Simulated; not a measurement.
# RbF3V, PBE0: a self-consistent calculation at fixed positions

Program: an electronic-structure code (development build), plane waves with its own PAW datasets. The cell is strained, with displaced atoms. It was generated, and needn't be a real material.

## Input

Lengths are in Å, energies in eV and positions fractional. Keys for the starting density, mixing and convergence are left out.

```yaml
crystal:
  lattice:
    - [4.195472, 0.006356, -0.007629]
    - [0.006356, 4.181608, -0.004585]
    - [-0.007629, -0.004585, 4.156872]
  atoms:
    - { symbol: Rb, position: [0.95175, 0.004261, 0.002913] }
    - { symbol: F, position: [0.47407, 0.501051, 0.986349] }
    - { symbol: F, position: [0.996566, 0.490172, 0.495325] }
    - { symbol: F, position: [0.510641, 0.026356, 0.512227] }
    - { symbol: V, position: [0.537455, 0.493047, 0.556183], spin: 2.0 }
kpoints:
  mp_grid: { grid: [3, 3, 3], shift: [0, 0, 0] }
magnetization:
  spin_polarized: true
scf:
  occupations: { method: gaussian, width: 0.0639 }
hamiltonian:
  pseudopotentials: { kind: paw }
  xc: pbe0
basis:
  ecutwfc: 420
```

## Result

The hybrid ran on the mesh above. Its free energy and density were then corrected to a 4×4×4 mesh, by adding the change that a PBE run showed between the two meshes.

- Free energy: -8611.6480 eV per cell, -1722.3296 eV per atom (its zero depends on the PAW datasets)
- Valence electrons: 43
- k-points at the start of the run: 14
- Spin: collinear
- Total spin moment of the cell: about 3.0 μB

Electrons near each atom are the smooth valence density's integral over a sphere (radii in Å: Rb 1.40, F 0.96, V 1.40). The spheres may overlap, only waves up to 11 Å⁻¹ are summed, and the values aren't ionic charges. The spin moments are the program's own, from other spheres that don't overlap.

| Atom | Electrons | Spin moment, μB |
|---|---|---|
| Rb 1 | 7.49 | 0.01 |
| F 2 | 6.82 | 0.04 |
| F 3 | 6.78 | 0.03 |
| F 4 | 6.78 | 0.02 |
| V 5 | 12.69 | 2.00 |

Long-wave Fourier components of the smooth valence density, as its integral over the cell times exp(-iG·r), in electrons:

| h k l | d, Å | Re | Im |
|---|---|---|---|
| 1 0 0 | 4.195 | -10.4 | 3.62 |
| 0 1 0 | 4.182 | -10.5 | -1.99 |
| 0 0 1 | 4.157 | -9.88 | 4.19 |
| 1 1 0 | 2.966 | 6.73 | 1.20 |
| 1 0 -1 | 2.958 | 6.69 | 1.95 |
| 1 -1 0 | 2.957 | 6.31 | -0.38 |
| 0 1 -1 | 2.951 | 6.27 | 4.38 |
| 1 0 1 | 2.947 | 5.39 | -5.91 |
| 0 1 1 | 2.945 | 6.64 | -1.34 |
| 1 1 -1 | 2.419 | 10.1 | -0.46 |
| 1 -1 -1 | 2.411 | 9.93 | 1.38 |
| 1 1 1 | 2.410 | 10.8 | 4.71 |
| 1 -1 1 | 2.409 | 11.3 | 6.41 |
| 2 0 0 | 2.098 | 19.7 | -0.64 |

This state isn't known to be the ground state. A hybrid can settle in a wrong state on a partly filled d or f shell, so these values are doubtful.
